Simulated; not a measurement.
# SmNi2Sn2, PBE: a self-consistent calculation at fixed positions

Program: an electronic-structure code (development build), plane waves with its own PAW datasets. The cell is strained, with displaced atoms. It was generated, and needn't be a real material.

## Input

Lengths are in Å, energies in eV and positions fractional. Keys for the starting density, mixing and convergence are left out.

```yaml
crystal:
  lattice:
    - [0.037052, 4.28545, -0.007339]
    - [4.57542, 0.037052, 0.000191]
    - [2.306016, 2.169683, -5.254415]
  atoms:
    - { symbol: Sm, position: [0.979433, 0.992071, 0.024081] }
    - { symbol: Ni, position: [0.751986, 0.264589, 0.500565] }
    - { symbol: Ni, position: [0.232412, 0.78031, 0.483136] }
    - { symbol: Sn, position: [0.384284, 0.376826, 0.241128] }
    - { symbol: Sn, position: [0.604743, 0.621459, 0.770415] }
kpoints:
  mp_grid: { grid: [5, 4, 4], shift: [0.5, 0.0, 0.5] }
magnetization:
  spin_polarized: true
scf:
  occupations: { method: fermi_dirac, width: 0.0334 }
hamiltonian:
  pseudopotentials: { kind: paw }
  xc: pbe
basis:
  ecutwfc: 420
```

## Result

- Free energy: -31973.5575 eV per cell, -6394.7115 eV per atom (its zero depends on the PAW datasets)
- Energy extrapolated to zero smearing: -31973.5312 eV per cell
- Valence electrons: 80
- k-points at the start of the run: 40
- Spin: collinear
- Total spin moment of the cell: about 5.8 μB

Electrons near each atom are the smooth valence density's integral over a sphere (radii in Å: Sm 1.40, Ni 1.38, Sn 1.40). The spheres may overlap, only waves up to 11 Å⁻¹ are summed, and the values aren't ionic charges. The spin moments are the program's own, from other spheres that don't overlap.

| Atom | Electrons | Spin moment, μB |
|---|---|---|
| Sm 1 | 13.69 | 5.59 |
| Ni 2 | 17.54 | -0.01 |
| Ni 3 | 17.54 | -0.02 |
| Sn 4 | 12.62 | -0.01 |
| Sn 5 | 12.54 | -0.01 |

Long-wave Fourier components of the smooth valence density, as its integral over the cell times exp(-iG·r), in electrons:

| h k l | d, Å | Re | Im |
|---|---|---|---|
| 0 0 1 | 5.251 | -18.0 | -3.67 |
| 0 1 0 | 4.194 | -2.07 | 0.27 |
| 0 1 1 | 4.194 | -4.27 | -0.68 |
| 1 0 1 | 3.972 | -6.77 | -0.57 |
| 1 0 0 | 3.963 | -2.71 | 0.97 |
| 1 1 1 | 3.154 | -1.72 | 1.46 |
| 1 -1 0 | 3.102 | -1.39 | -4.03 |
| 0 1 -1 | 2.780 | 14.7 | 2.54 |
| 0 1 2 | 2.780 | 15.0 | -2.55 |
| 1 0 2 | 2.715 | 21.6 | -1.05 |
| 1 0 -1 | 2.707 | 15.7 | 2.76 |
| 1 1 2 | 2.707 | 34.5 | -0.73 |
| 1 1 0 | 2.701 | 35.0 | -0.92 |
| 1 -1 1 | 2.673 | 32.5 | 5.51 |

This state isn't known to be the ground state. An open f shell has many self-consistent states, and a run often ends in a higher one.
